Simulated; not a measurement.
# TaS2Pb, PBE: a self-consistent calculation at fixed positions

Program: an electronic-structure code (development build), plane waves with its own PAW datasets. The cell is a known structure type with other elements put in, then strained and with its atoms displaced. It was generated, and needn't be a real material.

## Input

Lengths are in Å, energies in eV and positions fractional. Keys for the starting density, mixing and convergence are left out.

```yaml
crystal:
  lattice:
    - [3.394196, -0.000258, -0.014787]
    - [-1.697322, 2.966482, 0.004475]
    - [-0.040192, -0.00916, 9.033522]
  atoms:
    - { symbol: Ta, position: [0.30644, 0.664882, 0.504086] }
    - { symbol: S, position: [0.995435, 0.991416, 0.31084] }
    - { symbol: S, position: [0.989738, 0.992219, 0.69347] }
    - { symbol: Pb, position: [0.993246, 0.008267, 0.999238] }
kpoints:
  mp_grid: { grid: [6, 6, 2], shift: [0.5, 0.5, 0.0] }
magnetization:
  spin_polarized: false
scf:
  occupations: { method: fermi_dirac }
  lower_state_search: "off"
hamiltonian:
  pseudopotentials: { kind: paw }
  xc: pbe
basis:
  ecutwfc: 420
```

## Result

- Free energy: -23645.7054 eV per cell, -5911.4263 eV per atom (its zero depends on the PAW datasets)
- Energy extrapolated to zero smearing: -23645.6788 eV per cell
- Valence electrons: 39
- k-points at the start of the run: 36
- Spin: not polarised

Electrons near each atom are the smooth valence density's integral over a sphere (radii in Å: Ta 1.40, S 1.32, Pb 1.40). The spheres may overlap, only waves up to 11 Å⁻¹ are summed, and the values aren't ionic charges.

| Atom | Electrons |
|---|---|
| Ta 1 | 10.98 |
| S 2 | 5.35 |
| S 3 | 5.38 |
| Pb 4 | 11.97 |

Long-wave Fourier components of the smooth valence density, as the integral over the cell of the density times exp(-iG·r), in electrons:

| h k l | d, Å | Re | Im |
|---|---|---|---|
| 0 0 1 | 9.033 | -3.00 | 0.41 |
| 0 0 2 | 4.517 | 13.3 | -0.21 |
| 0 0 3 | 3.011 | 5.86 | 0.42 |
| 0 1 0 | 2.966 | 9.17 | 5.37 |
| 1 -1 0 | 2.946 | 8.30 | 5.55 |
| 1 0 0 | 2.946 | 10.1 | -5.39 |
| 0 1 -1 | 2.820 | 8.46 | -5.56 |
| 0 1 1 | 2.817 | 8.20 | -5.60 |
| 1 0 -1 | 2.808 | 7.27 | 5.79 |
| 1 -1 -1 | 2.807 | 9.19 | -3.89 |
| 1 -1 1 | 2.796 | 8.74 | -3.94 |
| 1 0 1 | 2.794 | 7.36 | 5.75 |
| 0 1 -2 | 2.482 | 0.62 | 3.58 |
| 1 0 -2 | 2.477 | 1.86 | -4.74 |

This state isn't known to be the ground state.
